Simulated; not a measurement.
# Nd2Br4Se4, a composed functional: a self-consistent calculation at fixed positions

Program: an electronic-structure code (development build), plane waves with its own PAW datasets. The cell is a known structure type with other elements put in, at an estimated volume. It was generated, and needn't be a real material.

## Input

Lengths are in Å, energies in eV and positions fractional. Keys for the starting density, mixing and convergence are left out.

```yaml
crystal:
  lattice:
    - [6.798055, 0.0, 0.0]
    - [3.399027, -5.957737, 0.0]
    - [2.686456, 0.0, -6.709839]
  atoms:
    - { symbol: Nd, position: [0.12712, 0.74576, 0.0] }
    - { symbol: Nd, position: [0.87288, 0.25424, 0.0] }
    - { symbol: Br, position: [0.98577, 0.5841, 0.76765] }
    - { symbol: Br, position: [0.43013, 0.5841, 0.23235] }
    - { symbol: Br, position: [0.01423, 0.4159, 0.23235] }
    - { symbol: Br, position: [0.56987, 0.4159, 0.76765] }
    - { symbol: Se, position: [0.8566, 0.0, 0.3304] }
    - { symbol: Se, position: [0.1434, 0.0, 0.6696] }
    - { symbol: Se, position: [0.65187, 0.0, 0.1345] }
    - { symbol: Se, position: [0.34813, 0.0, 0.8655] }
kpoints:
  mp_grid: { grid: [3, 3, 3], shift: [0.0, 0.0, 0.5] }
magnetization:
  spin_polarized: false
scf:
  occupations: { method: cold, width: 0.0329 }
  lower_state_search: "off"
hamiltonian:
  pseudopotentials: { kind: paw }
  xc: { exchange: pbe, correlation: pbe }
basis:
  ecutwfc: 420
```

## Result

- Free energy: -47677.4102 eV per cell, -4767.7410 eV per atom (its zero depends on the PAW datasets)
- Energy extrapolated to zero smearing: -47677.4077 eV per cell
- Valence electrons: 120
- k-points at the start of the run: 10
- Spin: not polarised

Electrons near each atom are the smooth valence density's integral over a sphere (radii in Å: Nd 1.40, Br 1.40, Se 1.40). The spheres may overlap, only waves up to 11 Å⁻¹ are summed, and the values aren't ionic charges.

| Atom | Electrons |
|---|---|
| Nd 1 | 11.88 |
| Nd 2 | 11.88 |
| Br 3 | 6.13 |
| Br 4 | 6.13 |
| Br 5 | 6.13 |
| Br 6 | 6.13 |
| Se 7 | 15.11 |
| Se 8 | 15.11 |
| Se 9 | 15.12 |
| Se 10 | 15.12 |

Long-wave Fourier components of the smooth valence density, as its integral over the cell times exp(-iG·r), in electrons:

| h k l | d, Å | Re | Im |
|---|---|---|---|
| 0 0 1 | 6.710 | 31.2 | 0.00 |
| 0 1 0 | 5.958 | 37.1 | 0.00 |
| 1 0 0 | 5.577 | 17.3 | 0.00 |
| 1 1 0 | 5.577 | 17.3 | 0.00 |
| 1 0 1 | 5.212 | 26.4 | 0.00 |
| 1 1 1 | 5.212 | 26.4 | 0.00 |
| 0 1 1 | 4.455 | 2.66 | 0.00 |
| 0 1 -1 | 4.455 | 2.66 | 0.00 |
| 1 0 -1 | 3.729 | -32.6 | 0.00 |
| 1 1 -1 | 3.729 | -32.6 | 0.00 |
| 1 0 2 | 3.412 | 6.58 | 0.00 |
| 1 1 2 | 3.412 | 6.58 | 0.00 |
| 2 1 1 | 3.380 | 9.72 | 0.00 |
| 1 -1 0 | 3.361 | -11.4 | 0.00 |

This state isn't known to be the ground state.
